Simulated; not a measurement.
# Ba2YCu3O7, a composed functional +U: a self-consistent calculation at fixed positions

Program: an electronic-structure code (development build), plane waves with its own PAW datasets. The cell matches entry 1001454 of the Crystallography Open Database, at 1.023 times its volume per atom.

## Input

Lengths are in Å, energies in eV and positions fractional. Keys for the starting density, mixing and convergence are left out.

```yaml
crystal:
  lattice:
    - [3.84239138, 0.0, 0.0]
    - [0.0, 3.9104099, 0.0]
    - [0.0, 0.0, 11.72226134]
  atoms:
    - { symbol: Ba, position: [0.5, 0.5, 0.1827] }
    - { symbol: Ba, position: [0.5, 0.5, 0.8173] }
    - { symbol: "Y", position: [0.5, 0.5, 0.5] }
    - { symbol: Cu, position: [0.0, 0.0, 0.0], spin: 1.0 }
    - { symbol: Cu, position: [0.0, 0.0, 0.3547], spin: 1.0 }
    - { symbol: Cu, position: [0.0, 0.0, 0.6453], spin: 1.0 }
    - { symbol: O, position: [0.0, 0.0, 0.159] }
    - { symbol: O, position: [0.0, 0.0, 0.841] }
    - { symbol: O, position: [0.5, 0.0, 0.3771] }
    - { symbol: O, position: [0.5, 0.0, 0.6229] }
    - { symbol: O, position: [0.0, 0.5, 0.3773] }
    - { symbol: O, position: [0.0, 0.5, 0.6227] }
    - { symbol: O, position: [0.0, 0.5, 0.0] }
kpoints:
  mp_grid: { grid: [5, 5, 2], shift: [0.0, 0.0, 0.0] }
magnetization:
  spin_polarized: true
scf:
  occupations: { method: fermi_dirac }
  lower_state_search: "off"
hamiltonian:
  pseudopotentials: { kind: paw }
  xc:
    exchange: { pbe: { weight: 1.0, kappa: 0.453, mu: 0.1169 } }
    correlation: { lda: 1.0 }
  hubbard:
    projectors: all-electron-ortho-atomic
    sites: [{ species: Cu, l: d, u_eff: 2.07 }]
basis:
  ecutwfc: 420
```

## Result

- Free energy: -39431.1946 eV per cell, -3033.1688 eV per atom (its zero depends on the PAW datasets)
- Energy extrapolated to zero smearing: -39431.1417 eV per cell
- Valence electrons: 130
- k-points at the start of the run: 18
- Spin: collinear, with every site's spin moment under 0.01 μB

Electrons near each atom are the smooth valence density's integral over a sphere (radii in Å: Ba 1.40, Y 1.40, Cu 1.40, O 0.95). The spheres may overlap, only waves up to 11 Å⁻¹ are summed, and the values aren't ionic charges.

| Atom | Electrons |
|---|---|
| Ba 1 | 7.39 |
| Ba 2 | 7.39 |
| Y 3 | 8.92 |
| Cu 4 | 19.32 |
| Cu 5 | 19.10 |
| Cu 6 | 19.10 |
| O 7 | 5.63 |
| O 8 | 5.63 |
| O 9 | 5.68 |
| O 10 | 5.68 |
| O 11 | 5.68 |
| O 12 | 5.68 |
| O 13 | 5.60 |

Long-wave Fourier components of the smooth valence density, as its integral over the cell times exp(-iG·r), in electrons:

| h k l | d, Å | Re | Im |
|---|---|---|---|
| 0 0 1 | 11.722 | -11.5 | 0.00 |
| 0 0 2 | 5.861 | 9.14 | 0.00 |
| 0 1 0 | 3.910 | 35.9 | 0.00 |
| 0 0 3 | 3.907 | 37.4 | 0.00 |
| 1 0 0 | 3.842 | 46.3 | 0.00 |
| 0 1 1 | 3.709 | -0.56 | 0.00 |
| 0 1 -1 | 3.709 | -0.56 | 0.00 |
| 1 0 1 | 3.651 | 9.56 | 0.00 |
| 1 0 -1 | 3.651 | 9.56 | 0.00 |
| 0 1 2 | 3.253 | -1.83 | 0.00 |
| 0 1 -2 | 3.253 | -1.83 | 0.00 |
| 1 0 2 | 3.213 | 7.66 | 0.00 |
| 1 0 -2 | 3.213 | 7.66 | 0.00 |
| 0 0 4 | 2.931 | -25.6 | 0.00 |

This state isn't known to be the ground state.
